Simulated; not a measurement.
# Cu2LuSi, r2SCAN: a self-consistent calculation at fixed positions

Program: an electronic-structure code (development build), plane waves with its own PAW datasets. The cell is a known structure type with other elements put in, then strained and with its atoms displaced. It was generated, and needn't be a real material.

## Input

Lengths are in Å, energies in eV and positions fractional. Keys for the starting density, mixing and convergence are left out.

```yaml
crystal:
  lattice:
    - [-0.054216, 3.050735, 3.103989]
    - [3.258129, -0.072906, 3.122679]
    - [3.192572, 3.003868, -0.00735]
  atoms:
    - { symbol: Cu, position: [0.256361, 0.352053, 0.239832] }
    - { symbol: Cu, position: [0.763537, 0.745585, 0.729609] }
    - { symbol: Lu, position: [0.005749, 0.008722, 0.000181] }
    - { symbol: Si, position: [0.408034, 0.56993, 0.528591] }
kpoints:
  mp_grid: { grid: [5, 5, 5], shift: [0.5, 0.0, 0.0] }
magnetization:
  spin_polarized: false
scf:
  occupations: { method: fermi_dirac }
  lower_state_search: "off"
hamiltonian:
  pseudopotentials: { kind: paw }
  xc: r2scan
basis:
  ecutwfc: 500
```

## Result

- Free energy: -28645.8686 eV per cell, -7161.4671 eV per atom (its zero depends on the PAW datasets)
- Energy extrapolated to zero smearing: -28645.8521 eV per cell
- Valence electrons: 67
- k-points at the start of the run: 63
- Spin: not polarised

Electrons near each atom are the smooth valence density's integral over a sphere (radii in Å: Cu 1.40, Lu 1.40, Si 1.40). The spheres may overlap, only waves up to 11 Å⁻¹ are summed, and the values aren't ionic charges.

| Atom | Electrons |
|---|---|
| Cu 1 | 18.80 |
| Cu 2 | 18.77 |
| Lu 3 | 23.11 |
| Si 4 | 3.38 |

Long-wave Fourier components of the smooth valence density, as its integral over the cell times exp(-iG·r), in electrons:

| h k l | d, Å | Re | Im |
|---|---|---|---|
| 0 1 0 | 3.687 | 7.64 | 2.86 |
| 1 0 0 | 3.658 | 18.4 | -1.69 |
| 0 0 1 | 3.588 | 16.3 | 0.18 |
| 1 1 1 | 3.575 | 27.3 | -4.53 |
| 0 1 1 | 3.251 | -8.53 | 4.15 |
| 1 1 0 | 3.117 | -7.67 | 8.81 |
| 1 0 1 | 3.062 | -11.1 | -1.21 |
| 1 -1 0 | 2.272 | 36.9 | 6.11 |
| 1 2 1 | 2.253 | 30.2 | -12.7 |
| 1 0 -1 | 2.246 | 38.5 | -4.27 |
| 0 1 -1 | 2.193 | 35.1 | -9.91 |
| 1 1 2 | 2.188 | 36.0 | -5.27 |
| 2 1 1 | 2.175 | 35.3 | -9.25 |
| 0 2 1 | 1.966 | 24.9 | -8.58 |

This state isn't known to be the ground state.
